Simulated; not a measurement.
# Pt4Bi8, r2SCAN: a self-consistent calculation at fixed positions

Program: an electronic-structure code (development build), plane waves with its own PAW datasets. The cell is a crystal's, with a point defect. It was generated, and needn't be a real material.

## Input

Lengths are in Å, energies in eV and positions fractional. Keys for the starting density, mixing and convergence are left out.

```yaml
crystal:
  lattice:
    - [6.141649, -0.078531, 0.135486]
    - [-0.078531, 6.817779, -0.198495]
    - [0.135486, -0.198495, 6.591202]
  atoms:
    - { symbol: Pt, position: [0.998936, 0.990574, 0.006716] }
    - { symbol: Pt, position: [0.498455, 0.999647, 0.50075] }
    - { symbol: Pt, position: [0.497496, 0.494082, 0.996656] }
    - { symbol: Bi, position: [0.004408, 0.494557, 0.498878] }
    - { symbol: Bi, position: [0.371243, 0.368567, 0.375519] }
    - { symbol: Bi, position: [0.138546, 0.635273, 0.869847] }
    - { symbol: Bi, position: [0.86699, 0.141843, 0.624171] }
    - { symbol: Bi, position: [0.635351, 0.864426, 0.134553] }
    - { symbol: Bi, position: [0.63043, 0.618878, 0.623401] }
    - { symbol: Pt, position: [0.863336, 0.366185, 0.133872] }
    - { symbol: Bi, position: [0.129371, 0.864511, 0.365907] }
    - { symbol: Bi, position: [0.372318, 0.122465, 0.868353] }
kpoints:
  mp_grid: { grid: [3, 3, 3], shift: [0.5, 0.5, 0.5] }
magnetization:
  spin_polarized: false
scf:
  occupations: { method: fermi_dirac }
  lower_state_search: "off"
hamiltonian:
  pseudopotentials: { kind: paw }
  xc: r2scan
basis:
  ecutwfc: 500
```

## Result

- Free energy: -149429.3980 eV per cell, -12452.4498 eV per atom (its zero depends on the PAW datasets)
- Energy extrapolated to zero smearing: -149429.3109 eV per cell
- Valence electrons: 192
- k-points at the start of the run: 14
- Spin: not polarised

Electrons near each atom are the smooth valence density's integral over a sphere (radii in Å: Pt 1.40, Bi 1.40). The spheres may overlap, only waves up to 11 Å⁻¹ are summed, and the values aren't ionic charges.

| Atom | Electrons |
|---|---|
| Pt 1 | 17.28 |
| Pt 2 | 17.32 |
| Pt 3 | 17.19 |
| Bi 4 | 13.49 |
| Bi 5 | 13.11 |
| Bi 6 | 13.01 |
| Bi 7 | 13.06 |
| Bi 8 | 13.05 |
| Bi 9 | 13.11 |
| Pt 10 | 16.95 |
| Bi 11 | 13.08 |
| Bi 12 | 13.04 |

Long-wave Fourier components of the smooth valence density, as the integral over the cell of the density times exp(-iG·r), in electrons:

| h k l | d, Å | Re | Im |
|---|---|---|---|
| 0 1 0 | 6.807 | 0.18 | -2.76 |
| 0 0 1 | 6.578 | 4.19 | -3.82 |
| 1 0 0 | 6.136 | -2.06 | 2.50 |
| 0 1 -1 | 4.875 | -2.43 | -0.01 |
| 1 -1 0 | 4.610 | -1.34 | -1.70 |
| 0 1 1 | 4.598 | -4.16 | 1.03 |
| 1 0 1 | 4.583 | 8.27 | -2.11 |
| 1 1 0 | 4.508 | 6.09 | -2.52 |
| 1 0 -1 | 4.397 | 1.67 | 4.78 |
| 1 -1 1 | 3.907 | 22.9 | -0.48 |
| 1 1 -1 | 3.733 | 26.6 | -0.02 |
| 1 1 1 | 3.704 | 22.3 | -0.59 |
| 1 -1 -1 | 3.655 | 21.2 | -2.40 |
| 0 2 0 | 3.404 | 38.8 | 6.27 |

This state isn't known to be the ground state.
